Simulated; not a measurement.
# Cu2F4, a composed functional: a self-consistent calculation at fixed positions

Program: an electronic-structure code (development build), plane waves with its own PAW datasets. The cell matches entry 9009094 of the Crystallography Open Database, at 0.967 times its volume per atom.

## Input

Lengths are in Å, energies in eV and positions fractional. Keys for the starting density, mixing and convergence are left out.

```yaml
crystal:
  lattice:
    - [4.53880236, 0.0, 0.0]
    - [0.0, 4.48936006, 0.0]
    - [-0.38131873, 0.0, 3.26074879]
  atoms:
    - { symbol: Cu, position: [0.0, 0.0, 0.0], spin: 1.0 }
    - { symbol: Cu, position: [0.5, 0.5, 0.5], spin: -1.0 }
    - { symbol: F, position: [0.3, 0.3, 0.044] }
    - { symbol: F, position: [0.2, 0.8, 0.456] }
    - { symbol: F, position: [0.7, 0.7, 0.956] }
    - { symbol: F, position: [0.8, 0.2, 0.544] }
kpoints:
  mp_grid: { grid: [4, 4, 6], shift: [0, 0, 0] }
magnetization:
  spin_polarized: true
scf:
  occupations: { method: fermi_dirac }
hamiltonian:
  pseudopotentials: { kind: paw }
  xc: { preset: r2scan0, exx: 0.19 }
basis:
  ecutwfc: 500
```

## Result

- Free energy: -16497.2602 eV per cell, -2749.5434 eV per atom (its zero depends on the PAW datasets)
- Energy extrapolated to zero smearing: -16497.2602 eV per cell
- Valence electrons: 66
- k-points at the start of the run: 52
- Spin: collinear
- Total spin moment of the cell: about 0.0 μB

Electrons near each atom are the smooth valence density's integral over a sphere (radii in Å: Cu 1.40, F 0.96). The spheres may overlap, only waves up to 11 Å⁻¹ are summed, and the values aren't ionic charges. The spin moments are the program's own, from other spheres that don't overlap.

| Atom | Electrons | Spin moment, μB |
|---|---|---|
| Cu 1 | 18.96 | 0.83 |
| Cu 2 | 18.96 | -0.83 |
| F 3 | 6.80 | 0.00 |
| F 4 | 6.80 | 0.00 |
| F 5 | 6.80 | 0.00 |
| F 6 | 6.80 | 0.00 |

Long-wave Fourier components of the smooth valence density, as its integral over the cell times exp(-iG·r), in electrons:

| h k l | d, Å | Re | Im |
|---|---|---|---|
| 1 1 0 | 3.181 | 31.5 | 0.00 |
| 1 -1 0 | 3.181 | 31.5 | 0.00 |
| 1 0 -1 | 2.801 | 27.0 | 0.00 |
| 0 1 1 | 2.638 | 21.0 | 0.00 |
| 0 1 -1 | 2.638 | 21.0 | 0.00 |
| 1 0 1 | 2.507 | 15.5 | 0.00 |
| 1 1 -1 | 2.376 | -17.9 | 0.00 |
| 1 -1 -1 | 2.376 | 17.9 | 0.00 |
| 2 0 0 | 2.254 | 10.2 | 0.00 |
| 0 2 0 | 2.245 | 10.2 | 0.00 |
| 1 1 1 | 2.189 | -13.9 | 0.00 |
| 1 -1 1 | 2.189 | 13.9 | 0.00 |
| 2 1 0 | 2.014 | 9.14 | 0.00 |
| 2 -1 0 | 2.014 | -9.14 | 0.00 |

This state isn't known to be the ground state.
